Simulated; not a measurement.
# Sr4Br8, r2SCAN: a self-consistent calculation at fixed positions

Program: an electronic-structure code (development build), plane waves with its own PAW datasets. The cell is a slab in vacuum. It was generated, and needn't be a real material.

## Input

Lengths are in Å, energies in eV and positions fractional. Keys for the starting density, mixing and convergence are left out.

```yaml
crystal:
  lattice:
    - [9.253371, 0.0, 0.0]
    - [0.034374, -4.342497, 0.0]
    - [0.0, 0.0, 26.09143362]
  atoms:
    - { symbol: Sr, position: [0.105262, 0.307178, 0.41810043] }
    - { symbol: Sr, position: [0.906038, 0.72666, 0.58694607] }
    - { symbol: Sr, position: [0.59957, 0.682539, 0.38706979] }
    - { symbol: Sr, position: [0.375163, 0.282516, 0.63701795] }
    - { symbol: Br, position: [0.118865, 0.349989, 0.5465859] }
    - { symbol: Br, position: [0.90133, 0.840288, 0.45520611] }
    - { symbol: Br, position: [0.583368, 0.748227, 0.67422258] }
    - { symbol: Br, position: [0.377942, 0.248683, 0.32577742] }
    - { symbol: Br, position: [0.83108, 0.249152, 0.34210795] }
    - { symbol: Br, position: [0.152227, 0.817541, 0.66375103] }
    - { symbol: Br, position: [0.323813, 0.850571, 0.45536407] }
    - { symbol: Br, position: [0.654024, 0.289268, 0.55605886] }
kpoints:
  mp_grid: { grid: [2, 4, 1], shift: [0.0, 0.5, 0.0] }
magnetization:
  spin_polarized: false
scf:
  occupations: { method: fermi_dirac }
  lower_state_search: "off"
hamiltonian:
  pseudopotentials: { kind: paw }
  xc: r2scan
efield:
  axis: 3
  dipole_correction: true
basis:
  ecutwfc: 500
```

## Result

- Free energy: -36589.5601 eV per cell, -3049.1300 eV per atom (its zero depends on the PAW datasets)
- Energy extrapolated to zero smearing: -36589.5601 eV per cell
- Valence electrons: 96
- k-points at the start of the run: 4
- Spin: not polarised

Electrons near each atom are the smooth valence density's integral over a sphere (radii in Å: Sr 1.40, Br 1.40). The spheres may overlap, only waves up to 11 Å⁻¹ are summed, and the values aren't ionic charges.

| Atom | Electrons |
|---|---|
| Sr 1 | 7.95 |
| Sr 2 | 7.96 |
| Sr 3 | 7.89 |
| Sr 4 | 7.94 |
| Br 5 | 6.17 |
| Br 6 | 6.15 |
| Br 7 | 6.12 |
| Br 8 | 6.06 |
| Br 9 | 6.10 |
| Br 10 | 6.15 |
| Br 11 | 6.13 |
| Br 12 | 6.09 |

Long-wave Fourier components of the smooth valence density, as its integral over the cell times exp(-iG·r), in electrons:

| h k l | d, Å | Re | Im |
|---|---|---|---|
| 0 0 1 | 26.091 | -70.9 | 1.96 |
| 0 0 2 | 13.046 | 17.5 | -0.99 |
| 1 0 0 | 9.253 | 0.89 | -3.55 |
| 1 0 1 | 8.721 | -1.08 | 1.44 |
| 1 0 -1 | 8.721 | -9.03 | 2.61 |
| 0 0 3 | 8.697 | 21.8 | -2.44 |
| 1 0 2 | 7.547 | 8.90 | 0.77 |
| 1 0 -2 | 7.547 | 15.8 | 0.66 |
| 0 0 4 | 6.523 | -26.1 | 5.07 |
| 1 0 3 | 6.337 | -16.2 | 0.01 |
| 1 0 -3 | 6.337 | -10.7 | -2.64 |
| 1 0 4 | 5.331 | 16.8 | -3.23 |
| 1 0 -4 | 5.331 | -5.53 | 0.88 |
| 0 0 5 | 5.218 | 9.74 | -4.33 |

This state isn't known to be the ground state.
